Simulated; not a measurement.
# Nd2Ga2, r2SCAN: a self-consistent calculation at fixed positions

Program: an electronic-structure code (development build), plane waves with its own PAW datasets. The cell matches entry 2300736 of the Crystallography Open Database, at 1.036 times its volume per atom.

## Input

Lengths are in Å, energies in eV and positions fractional. Keys for the starting density, mixing and convergence are left out.

```yaml
crystal:
  lattice:
    - [2.24284309, 5.68995768, 0.0]
    - [2.24284309, -5.68995768, 0.0]
    - [0.0, 0.0, -4.22319729]
  atoms:
    - { symbol: Nd, position: [0.35806, 0.64194, 0.75] }
    - { symbol: Nd, position: [0.64194, 0.35806, 0.25] }
    - { symbol: Ga, position: [0.07009, 0.92991, 0.75] }
    - { symbol: Ga, position: [0.92991, 0.07009, 0.25] }
kpoints:
  mp_grid: { grid: [4, 4, 4], shift: [0.5, 0.5, 0.5] }
magnetization:
  spin_polarized: false
scf:
  occupations: { method: cold, width: 0.2766 }
  lower_state_search: standard
hamiltonian:
  pseudopotentials: { kind: paw }
  xc: r2scan
basis:
  ecutwfc: 500
```

## Result

- Free energy: -22267.4980 eV per cell, -5566.8745 eV per atom (its zero depends on the PAW datasets)
- Energy extrapolated to zero smearing: -22267.3907 eV per cell
- Valence electrons: 54
- k-points at the start of the run: 12
- Spin: not polarised

Electrons near each atom are the smooth valence density's integral over a sphere (radii in Å: Nd 1.40, Ga 1.40). The spheres may overlap, only waves up to 11 Å⁻¹ are summed, and the values aren't ionic charges.

| Atom | Electrons |
|---|---|
| Nd 1 | 11.48 |
| Nd 2 | 11.48 |
| Ga 3 | 12.10 |
| Ga 4 | 12.10 |

Long-wave Fourier components of the smooth valence density, as its integral over the cell times exp(-iG·r), in electrons:

| h k l | d, Å | Re | Im |
|---|---|---|---|
| 1 -1 0 | 5.690 | 10.3 | 0.00 |
| 0 1 0 | 4.173 | 7.84 | 0.00 |
| 1 0 0 | 4.173 | 7.84 | 0.00 |
| 1 -1 1 | 3.391 | 0.52 | 0.00 |
| 1 -1 -1 | 3.391 | -0.52 | 0.00 |
| 0 1 1 | 2.968 | -17.8 | 0.00 |
| 0 1 -1 | 2.968 | 17.8 | 0.00 |
| 1 0 1 | 2.968 | 17.8 | 0.00 |
| 1 0 -1 | 2.968 | -17.8 | 0.00 |
| 1 -2 0 | 2.897 | 15.5 | 0.00 |
| 2 -1 0 | 2.897 | 15.5 | 0.00 |
| 2 -2 0 | 2.845 | -14.7 | 0.00 |
| 1 -2 1 | 2.389 | 19.3 | 0.00 |
| 1 -2 -1 | 2.389 | -19.3 | 0.00 |

This state isn't known to be the ground state.
